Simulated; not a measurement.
# Lu4Hf2, PBEsol with spin-orbit coupling: a self-consistent calculation at fixed positions

Program: an electronic-structure code (development build), plane waves with its own PAW datasets. The cell is a known structure type with other elements put in, at an estimated volume. It was generated, and needn't be a real material.

## Input

Lengths are in Å, energies in eV and positions fractional. Keys for the starting density, mixing and convergence are left out.

```yaml
crystal:
  lattice:
    - [0.0, 4.21566, 4.21566]
    - [4.21566, 0.0, 4.21566]
    - [4.21566, 4.21566, 0.0]
  atoms:
    - { symbol: Lu, position: [0.625, 0.625, 0.625] }
    - { symbol: Lu, position: [0.125, 0.625, 0.625] }
    - { symbol: Lu, position: [0.625, 0.625, 0.125] }
    - { symbol: Lu, position: [0.625, 0.125, 0.625] }
    - { symbol: Hf, position: [0.0, 0.0, 0.0] }
    - { symbol: Hf, position: [0.25, 0.25, 0.25] }
kpoints:
  mp_grid: { grid: [4, 4, 4], shift: [0.0, 0.0, 0.0] }
magnetization:
  noncollinear: true
  spin_orbit: true
scf:
  occupations: { method: gaussian, width: 0.0197 }
hamiltonian:
  pseudopotentials: { kind: paw_fr }
  xc: pbesol
basis:
  ecutwfc: 420
```

## Result

- Free energy: -89742.1533 eV per cell, -14957.0255 eV per atom (its zero depends on the PAW datasets)
- Energy extrapolated to zero smearing: -89742.1517 eV per cell
- Valence electrons: 152
- k-points at the start of the run: 8
- Spin: spinor wavefunctions, with every site's spin moment under 0.01 μB

Electrons near each atom are the smooth valence density's integral over a sphere (radii in Å: Lu 1.40, Hf 1.40). The spheres may overlap, only waves up to 11 Å⁻¹ are summed, and the values aren't ionic charges.

| Atom | Electrons |
|---|---|
| Lu 1 | 23.14 |
| Lu 2 | 23.14 |
| Lu 3 | 23.14 |
| Lu 4 | 23.14 |
| Hf 5 | 23.66 |
| Hf 6 | 23.66 |

Long-wave Fourier components of the smooth valence density, as its integral over the cell times exp(-iG·r), in electrons:

| h k l | d, Å | Re | Im |
|---|---|---|---|
| 0 0 1 | 4.868 | -8.15 | 8.15 |
| 0 1 0 | 4.868 | -8.15 | 8.15 |
| 1 0 0 | 4.868 | -8.15 | 8.15 |
| 1 1 1 | 4.868 | -8.15 | -8.15 |
| 1 2 1 | 2.981 | 34.5 | 0.00 |
| 2 1 1 | 2.981 | 34.5 | 0.00 |
| 0 1 -1 | 2.981 | 34.5 | 0.00 |
| 1 0 -1 | 2.981 | 34.5 | 0.00 |
| 1 1 2 | 2.981 | 34.5 | 0.00 |
| 1 -1 0 | 2.981 | 34.5 | 0.00 |
| 0 1 2 | 2.542 | 37.0 | 37.0 |
| 0 2 1 | 2.542 | 37.0 | 37.0 |
| 1 0 2 | 2.542 | 37.0 | 37.0 |
| 1 1 -1 | 2.542 | 37.0 | -37.0 |

A later search on this cell and these settings reached a state 5.4 meV per atom lower, so the state above isn't the ground state.
